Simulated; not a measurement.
# TeSm, a composed functional: a self-consistent calculation at fixed positions

Program: an electronic-structure code (development build), plane waves with its own PAW datasets. The cell matches entry 1541182 of the Crystallography Open Database, at 1.046 times its volume per atom.

## Input

Lengths are in Å, energies in eV and positions fractional. Keys for the starting density, mixing and convergence are left out.

```yaml
crystal:
  lattice:
    - [0.0, 3.3453364, 3.3453364]
    - [3.3453364, 0.0, 3.3453364]
    - [3.3453364, 3.3453364, 0.0]
  atoms:
    - { symbol: Te, position: [0.5, 0.5, 0.5] }
    - { symbol: Sm, position: [0.0, 0.0, 0.0] }
kpoints:
  mp_grid: { grid: [5, 5, 5], shift: [0.0, 0.0, 0.0] }
magnetization:
  spin_polarized: false
scf:
  occupations: { method: fermi_dirac }
  lower_state_search: "off"
hamiltonian:
  pseudopotentials: { kind: paw }
  xc: { exchange: { slater: 0.52, rpbe: 0.48 }, correlation: pbe }
basis:
  ecutwfc: 420
```

## Result

- Free energy: -14982.8283 eV per cell, -7491.4141 eV per atom (its zero depends on the PAW datasets)
- Energy extrapolated to zero smearing: -14982.3816 eV per cell
- Valence electrons: 32
- k-points at the start of the run: 10
- Spin: not polarised

Electrons near each atom are the smooth valence density's integral over a sphere (radii in Å: Te 1.40, Sm 1.40). The spheres may overlap, only waves up to 11 Å⁻¹ are summed, and the values aren't ionic charges.

| Atom | Electrons |
|---|---|
| Te 1 | 14.13 |
| Sm 2 | 13.61 |

Long-wave Fourier components of the smooth valence density, as its integral over the cell times exp(-iG·r), in electrons:

| h k l | d, Å | Re | Im |
|---|---|---|---|
| 0 1 0 | 3.863 | -0.76 | 0.00 |
| 1 0 0 | 3.863 | -0.76 | 0.00 |
| 0 0 1 | 3.863 | -0.76 | 0.00 |
| 1 1 1 | 3.863 | -0.76 | 0.00 |
| 0 1 1 | 3.345 | 19.8 | 0.00 |
| 1 0 1 | 3.345 | 19.8 | 0.00 |
| 1 1 0 | 3.345 | 19.8 | 0.00 |
| 1 -1 0 | 2.365 | 14.1 | 0.00 |
| 0 1 -1 | 2.365 | 14.1 | 0.00 |
| 1 0 -1 | 2.365 | 14.1 | 0.00 |
| 1 1 2 | 2.365 | 14.1 | 0.00 |
| 1 2 1 | 2.365 | 14.1 | 0.00 |
| 2 1 1 | 2.365 | 14.1 | 0.00 |
| 1 -1 1 | 2.017 | -0.69 | 0.00 |

This state isn't known to be the ground state.
